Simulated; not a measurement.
# Rh4Sb4S4N2Ag2O2C2, PBE: a self-consistent calculation at fixed positions

Program: an electronic-structure code (development build), plane waves with its own PAW datasets. The cell is a stack of two films. It was generated, and needn't be a real material.

## Input

Lengths are in Å, energies in eV and positions fractional. Keys for the starting density, mixing and convergence are left out.

```yaml
crystal:
  lattice:
    - [5.79596, -0.047504, -0.019933]
    - [-0.061581, 7.553207, -0.019173]
    - [-0.029546, -0.021923, 8.509041]
  atoms:
    - { symbol: Rh, position: [0.828954, 0.484736, 0.07562] }
    - { symbol: Rh, position: [0.32906, 0.729882, 0.380815] }
    - { symbol: Rh, position: [0.318044, 0.230593, 0.390629] }
    - { symbol: Rh, position: [0.841521, 0.968717, 0.078832] }
    - { symbol: Sb, position: [0.461566, 0.112911, 0.079986] }
    - { symbol: Sb, position: [0.721596, 0.236383, 0.531176] }
    - { symbol: Sb, position: [0.960966, 0.604247, 0.374476] }
    - { symbol: Sb, position: [0.209096, 0.984348, 0.526377] }
    - { symbol: S, position: [0.200136, 0.869931, 0.081583] }
    - { symbol: S, position: [0.932855, 0.235062, 0.240908] }
    - { symbol: S, position: [0.713068, 0.8572, 0.385007] }
    - { symbol: S, position: [0.453931, 0.473251, 0.22331] }
    - { symbol: "N", position: [0.298593, 0.182888, 0.785476] }
    - { symbol: "N", position: [0.733219, 0.682445, 0.654609] }
    - { symbol: Ag, position: [0.483029, 0.933325, 0.711215] }
    - { symbol: Ag, position: [0.519341, 0.432908, 0.722992] }
    - { symbol: O, position: [0.875434, 0.18478, 0.857604] }
    - { symbol: O, position: [0.124559, 0.679567, 0.890723] }
    - { symbol: C, position: [0.086552, 0.178663, 0.821009] }
    - { symbol: C, position: [0.945582, 0.677456, 0.942366] }
kpoints:
  mp_grid: { grid: [3, 3, 2], shift: [0.0, 0.0, 0.0] }
magnetization:
  spin_polarized: false
scf:
  occupations: { method: fermi_dirac }
  lower_state_search: "off"
hamiltonian:
  pseudopotentials: { kind: paw }
  xc: pbe
basis:
  ecutwfc: 420
```

## Result

- Free energy: -72728.4641 eV per cell, -3636.4232 eV per atom (its zero depends on the PAW datasets)
- Energy extrapolated to zero smearing: -72728.2687 eV per cell
- Valence electrons: 220
- k-points at the start of the run: 10
- Spin: not polarised

Electrons near each atom are the smooth valence density's integral over a sphere (radii in Å: Rh 1.40, Sb 1.40, S 1.32, N 1.02, Ag 1.40, O 0.95, C 1.06). The spheres may overlap, only waves up to 11 Å⁻¹ are summed, and the values aren't ionic charges.

| Atom | Electrons |
|---|---|
| Rh 1 | 16.25 |
| Rh 2 | 16.53 |
| Rh 3 | 16.48 |
| Rh 4 | 16.31 |
| Sb 5 | 13.16 |
| Sb 6 | 13.07 |
| Sb 7 | 13.22 |
| Sb 8 | 13.65 |
| S 9 | 5.52 |
| S 10 | 5.31 |
| S 11 | 5.29 |
| S 12 | 5.26 |
| N 13 | 5.18 |
| N 14 | 4.32 |
| Ag 15 | 18.19 |
| Ag 16 | 17.99 |
| O 17 | 5.83 |
| O 18 | 6.08 |
| C 19 | 5.03 |
| C 20 | 5.05 |

Long-wave Fourier components of the smooth valence density, as its integral over the cell times exp(-iG·r), in electrons:

| h k l | d, Å | Re | Im |
|---|---|---|---|
| 0 0 1 | 8.509 | -14.7 | -8.00 |
| 0 1 0 | 7.552 | 15.8 | -9.30 |
| 1 0 0 | 5.795 | -18.5 | -0.24 |
| 0 1 -1 | 5.663 | -6.24 | -7.46 |
| 0 1 1 | 5.634 | 7.36 | 5.01 |
| 1 0 -1 | 4.806 | 23.1 | 50.0 |
| 1 0 1 | 4.774 | 16.9 | 0.70 |
| 1 -1 0 | 4.635 | -16.7 | -33.5 |
| 1 1 0 | 4.562 | -2.75 | -4.24 |
| 0 0 2 | 4.254 | 7.53 | -3.38 |
| 1 -1 -1 | 4.074 | 1.47 | -1.10 |
| 1 -1 1 | 4.066 | 2.07 | 7.89 |
| 1 1 -1 | 4.035 | -14.8 | 3.73 |
| 1 1 1 | 4.006 | 5.14 | 19.4 |

This state isn't known to be the ground state.
